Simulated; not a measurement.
# TiN6C6Si3, a composed functional: a self-consistent calculation at fixed positions

Program: an electronic-structure code (development build), plane waves with its own PAW datasets. The cell is a known structure type with other elements put in, at an estimated volume. It was generated, and needn't be a real material.

## Input

Lengths are in Å, energies in eV and positions fractional. Keys for the starting density, mixing and convergence are left out.

```yaml
crystal:
  lattice:
    - [6.87343879, 0.0, 0.0]
    - [-3.4367194, 5.95257365, 0.0]
    - [0.0, 0.0, 6.13045084]
  atoms:
    - { symbol: Ti, position: [0.0, 0.0, 0.0] }
    - { symbol: "N", position: [0.37647, 0.0, 0.32137] }
    - { symbol: "N", position: [0.0, 0.37647, 0.32137] }
    - { symbol: "N", position: [0.62353, 0.62353, 0.32137] }
    - { symbol: "N", position: [0.0, 0.62353, 0.67863] }
    - { symbol: "N", position: [0.62353, 0.0, 0.67863] }
    - { symbol: "N", position: [0.37647, 0.37647, 0.67863] }
    - { symbol: C, position: [0.23758, 0.0, 0.19419] }
    - { symbol: C, position: [0.0, 0.23758, 0.19419] }
    - { symbol: C, position: [0.76242, 0.76242, 0.19419] }
    - { symbol: C, position: [0.0, 0.76242, 0.80581] }
    - { symbol: C, position: [0.76242, 0.0, 0.80581] }
    - { symbol: C, position: [0.23758, 0.23758, 0.80581] }
    - { symbol: Si, position: [0.5, 0.0, 0.5] }
    - { symbol: Si, position: [0.0, 0.5, 0.5] }
    - { symbol: Si, position: [0.5, 0.5, 0.5] }
kpoints:
  mp_grid: { grid: [3, 3, 3], shift: [0.0, 0.0, 0.5] }
magnetization:
  spin_polarized: false
scf:
  occupations: { method: methfessel_paxton, width: 0.1172 }
  lower_state_search: "off"
hamiltonian:
  pseudopotentials: { kind: paw }
  xc: { exchange: { rpbe: 0.48, slater: 0.52 }, correlation: lyp }
basis:
  ecutwfc: 420
```

## Result

- Free energy: -8016.7065 eV per cell, -501.0442 eV per atom (its zero depends on the PAW datasets)
- Energy extrapolated to zero smearing: -8016.7000 eV per cell
- Valence electrons: 78
- k-points at the start of the run: 7
- Spin: not polarised

Electrons near each atom are the smooth valence density's integral over a sphere (radii in Å: Ti 1.40, N 1.02, C 1.06, Si 1.40). The spheres may overlap, only waves up to 11 Å⁻¹ are summed, and the values aren't ionic charges.

| Atom | Electrons |
|---|---|
| Ti 1 | 12.06 |
| N 2 | 5.72 |
| N 3 | 5.72 |
| N 4 | 5.72 |
| N 5 | 5.72 |
| N 6 | 5.72 |
| N 7 | 5.72 |
| C 8 | 4.31 |
| C 9 | 4.31 |
| C 10 | 4.31 |
| C 11 | 4.31 |
| C 12 | 4.31 |
| C 13 | 4.31 |
| Si 14 | 6.65 |
| Si 15 | 6.65 |
| Si 16 | 6.65 |

Long-wave Fourier components of the smooth valence density, as its integral over the cell times exp(-iG·r), in electrons:

| h k l | d, Å | Re | Im |
|---|---|---|---|
| 0 0 1 | 6.130 | -2.48 | 0.00 |
| 0 1 0 | 5.953 | 11.7 | 0.00 |
| 1 0 0 | 5.953 | 11.7 | 0.00 |
| 1 -1 0 | 5.953 | 11.7 | 0.00 |
| 0 1 1 | 4.271 | 15.3 | 0.00 |
| 0 1 -1 | 4.271 | 15.3 | 0.00 |
| 1 0 1 | 4.271 | 15.3 | 0.00 |
| 1 0 -1 | 4.271 | 15.3 | 0.00 |
| 1 -1 1 | 4.271 | 15.3 | 0.00 |
| 1 -1 -1 | 4.271 | 15.3 | 0.00 |
| 1 1 0 | 3.437 | -7.63 | 0.00 |
| 2 -1 0 | 3.437 | -7.63 | 0.00 |
| 1 -2 0 | 3.437 | -7.63 | 0.00 |
| 0 0 2 | 3.065 | -12.3 | 0.00 |

This state isn't known to be the ground state.
